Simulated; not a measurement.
# GaSe3Ta2, r2SCAN: a self-consistent calculation at fixed positions

Program: an electronic-structure code (development build), plane waves with its own PAW datasets. The system is an isolated atom, molecule or cluster in a periodic box.

## Input

Lengths are in Å, energies in eV and positions fractional. Keys for the starting density, mixing and convergence are left out.

```yaml
crystal:
  lattice:
    - [10.539869, 0.0, 0.0]
    - [0.0, 10.684489, 0.0]
    - [0.0, 0.0, 10.490304]
  atoms:
    - { symbol: Ga, position: [0.425703652, 0.390913744, 0.339005316] }
    - { symbol: Se, position: [0.606399126, 0.332844085, 0.460583789] }
    - { symbol: Se, position: [0.337411111, 0.576002737, 0.425180411] }
    - { symbol: Ta, position: [0.662588889, 0.481943585, 0.660994684] }
    - { symbol: Se, position: [0.658647499, 0.656984767, 0.516144026] }
    - { symbol: Ta, position: [0.461499556, 0.667155915, 0.637330536] }
kpoints:
  mp_grid: { grid: [1, 1, 1], shift: [0.0, 0.0, 0.0] }
magnetization:
  spin_polarized: false
scf:
  occupations: { method: fermi_dirac }
  lower_state_search: "off"
hamiltonian:
  pseudopotentials: { kind: paw }
  xc: r2scan
basis:
  ecutwfc: 500
```

## Result

- Free energy: -40105.3527 eV per cell, -6684.2255 eV per atom (its zero depends on the PAW datasets)
- Energy extrapolated to zero smearing: -40105.2613 eV per cell
- Valence electrons: 87
- k-points at the start of the run: 1
- Spin: not polarised

Electrons near each atom are the smooth valence density's integral over a sphere (radii in Å: Ga 1.40, Se 1.40, Ta 1.40). The spheres may overlap, only waves up to 11 Å⁻¹ are summed, and the values aren't ionic charges.

| Atom | Electrons |
|---|---|
| Ga 1 | 11.89 |
| Se 2 | 14.98 |
| Se 3 | 14.96 |
| Ta 4 | 10.97 |
| Se 5 | 15.17 |
| Ta 6 | 10.93 |

Long-wave Fourier components of the smooth valence density, as its integral over the cell times exp(-iG·r), in electrons:

| h k l | d, Å | Re | Im |
|---|---|---|---|
| 0 1 0 | 10.684 | -57.8 | 7.69 |
| 1 0 0 | 10.540 | -57.9 | 11.1 |
| 0 0 1 | 10.490 | -65.3 | -0.76 |
| 1 1 0 | 7.503 | 40.4 | -6.14 |
| 1 -1 0 | 7.503 | 33.8 | -1.94 |
| 0 1 1 | 7.486 | 27.9 | -6.49 |
| 0 1 -1 | 7.486 | 56.0 | -8.70 |
| 1 0 1 | 7.435 | 27.0 | -9.36 |
| 1 0 -1 | 7.435 | 57.8 | -12.0 |
| 1 1 1 | 6.103 | -1.40 | 2.63 |
| 1 1 -1 | 6.103 | -56.8 | 7.52 |
| 1 -1 1 | 6.103 | -22.3 | -0.59 |
| 1 -1 -1 | 6.103 | -24.8 | 2.55 |
| 0 2 0 | 5.342 | 2.73 | -7.88 |

This state isn't known to be the ground state.
